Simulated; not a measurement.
# O6PtTe2H6, r2SCAN: a self-consistent calculation at fixed positions

Program: an electronic-structure code (development build), plane waves with its own PAW datasets. The cell is a known structure type with other elements put in, then strained and with its atoms displaced. It was generated, and needn't be a real material.

## Input

Lengths are in Å, energies in eV and positions fractional. Keys for the starting density, mixing and convergence are left out.

```yaml
crystal:
  lattice:
    - [3.123747, 5.343529, 0.000194]
    - [-3.053272, 5.30284, -0.005794]
    - [0.004883, -0.002637, 5.013715]
  atoms:
    - { symbol: O, position: [0.288703, 0.720793, 0.256288] }
    - { symbol: O, position: [0.985519, 0.300373, 0.255197] }
    - { symbol: O, position: [0.721515, 0.963258, 0.258778] }
    - { symbol: O, position: [0.702351, 0.273329, 0.74567] }
    - { symbol: O, position: [0.033637, 0.69614, 0.74421] }
    - { symbol: O, position: [0.278988, 0.018006, 0.718777] }
    - { symbol: Pt, position: [0.005896, 0.995024, 0.012538] }
    - { symbol: Te, position: [0.340689, 0.320767, 0.006039] }
    - { symbol: Te, position: [0.670626, 0.66975, 0.004859] }
    - { symbol: H, position: [0.346622, 0.789455, 0.40591] }
    - { symbol: H, position: [0.837782, 0.358081, 0.405612] }
    - { symbol: H, position: [0.809594, 0.835649, 0.407495] }
    - { symbol: H, position: [0.639366, 0.21142, 0.610532] }
    - { symbol: H, position: [0.149201, 0.655457, 0.600638] }
    - { symbol: H, position: [0.196683, 0.135135, 0.607556] }
kpoints:
  mp_grid: { grid: [4, 4, 4], shift: [0.0, 0.0, 0.0] }
magnetization:
  spin_polarized: false
scf:
  occupations: { method: fermi_dirac, width: 0.0881 }
  lower_state_search: "off"
hamiltonian:
  pseudopotentials: { kind: paw }
  xc: r2scan
basis:
  ecutwfc: 500
```

## Result

- Free energy: -30021.0240 eV per cell, -2001.4016 eV per atom (its zero depends on the PAW datasets)
- Energy extrapolated to zero smearing: -30020.9464 eV per cell
- Valence electrons: 92
- k-points at the start of the run: 36
- Spin: not polarised

Electrons near each atom are the smooth valence density's integral over a sphere (radii in Å: O 0.95, Pt 1.40, Te 1.40, H 0.66). The spheres may overlap, only waves up to 11 Å⁻¹ are summed, and the values aren't ionic charges.

| Atom | Electrons |
|---|---|
| O 1 | 5.76 |
| O 2 | 5.67 |
| O 3 | 5.72 |
| O 4 | 5.79 |
| O 5 | 5.79 |
| O 6 | 5.88 |
| Pt 7 | 16.77 |
| Te 8 | 13.75 |
| Te 9 | 13.77 |
| H 10 | 0.95 |
| H 11 | 0.77 |
| H 12 | 0.92 |
| H 13 | 1.10 |
| H 14 | 1.08 |
| H 15 | 1.42 |

Long-wave Fourier components of the smooth valence density, as its integral over the cell times exp(-iG·r), in electrons:

| h k l | d, Å | Re | Im |
|---|---|---|---|
| 1 0 0 | 5.373 | 8.16 | -0.90 |
| 1 1 0 | 5.323 | 6.95 | 0.31 |
| 0 1 0 | 5.312 | 8.99 | 0.81 |
| 0 0 1 | 5.014 | 34.3 | -1.89 |
| 1 0 1 | 3.668 | 3.32 | -0.23 |
| 1 0 -1 | 3.664 | -1.00 | 1.64 |
| 1 1 -1 | 3.652 | 2.88 | 0.32 |
| 0 1 -1 | 3.650 | -1.35 | 0.33 |
| 1 1 1 | 3.648 | -1.40 | 1.02 |
| 0 1 1 | 3.642 | 4.05 | -0.45 |
| 2 1 0 | 3.095 | 17.7 | -1.93 |
| 1 -1 0 | 3.088 | 16.5 | -2.13 |
| 1 2 0 | 3.059 | 15.8 | 0.30 |
| 2 0 0 | 2.687 | -6.62 | -1.48 |

This state isn't known to be the ground state.
